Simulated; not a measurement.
# VF3K, PBE: a self-consistent calculation at fixed positions

Program: an electronic-structure code (development build), plane waves with its own PAW datasets. The cell is strained, with displaced atoms. It was generated, and needn't be a real material.

## Input

Lengths are in Å, energies in eV and positions fractional. Keys for the starting density, mixing and convergence are left out.

```yaml
crystal:
  lattice:
    - [4.078738, 0.00882, -0.042901]
    - [0.00882, 4.043597, 0.009576]
    - [-0.042901, 0.009576, 4.193315]
  atoms:
    - { symbol: V, position: [0.496447, 0.483647, 0.499687] }
    - { symbol: F, position: [0.503312, 0.480108, 0.981433] }
    - { symbol: F, position: [0.969449, 0.483248, 0.493941] }
    - { symbol: F, position: [0.509652, 0.002933, 0.481281] }
    - { symbol: K, position: [0.018167, 0.020375, 0.993267] }
kpoints:
  mp_grid: { grid: [5, 5, 4], shift: [0.0, 0.0, 0.5] }
magnetization:
  spin_polarized: false
scf:
  occupations: { method: fermi_dirac }
  lower_state_search: "off"
hamiltonian:
  pseudopotentials: { kind: paw }
  xc: pbe
basis:
  ecutwfc: 420
```

## Result

- Free energy: -6878.5098 eV per cell, -1375.7020 eV per atom (its zero depends on the PAW datasets)
- Energy extrapolated to zero smearing: -6878.4007 eV per cell
- Valence electrons: 43
- k-points at the start of the run: 50
- Spin: not polarised

Electrons near each atom are the smooth valence density's integral over a sphere (radii in Å: V 1.40, F 0.96, K 1.40). The spheres may overlap, only waves up to 11 Å⁻¹ are summed, and the values aren't ionic charges.

| Atom | Electrons |
|---|---|
| V 1 | 12.57 |
| F 2 | 6.72 |
| F 3 | 6.74 |
| F 4 | 6.74 |
| K 5 | 7.85 |

Long-wave Fourier components of the smooth valence density, as its integral over the cell times exp(-iG·r), in electrons:

| h k l | d, Å | Re | Im |
|---|---|---|---|
| 0 0 1 | 4.193 | -9.86 | 0.01 |
| 1 0 0 | 4.078 | -9.96 | 0.74 |
| 0 1 0 | 4.043 | -9.71 | -3.36 |
| 1 0 -1 | 2.954 | 7.79 | -1.66 |
| 0 1 1 | 2.917 | 7.80 | -0.63 |
| 0 1 -1 | 2.904 | 7.61 | 1.06 |
| 1 0 1 | 2.893 | 7.79 | -1.60 |
| 1 1 0 | 2.878 | 7.66 | -0.74 |
| 1 -1 0 | 2.865 | 7.54 | -1.61 |
| 1 -1 -1 | 2.385 | 10.8 | -1.28 |
| 1 1 -1 | 2.385 | 10.7 | -1.74 |
| 1 1 1 | 2.360 | 10.6 | 1.11 |
| 1 -1 1 | 2.346 | 10.9 | 1.57 |
| 0 0 2 | 2.096 | 21.6 | 2.56 |

This state isn't known to be the ground state.
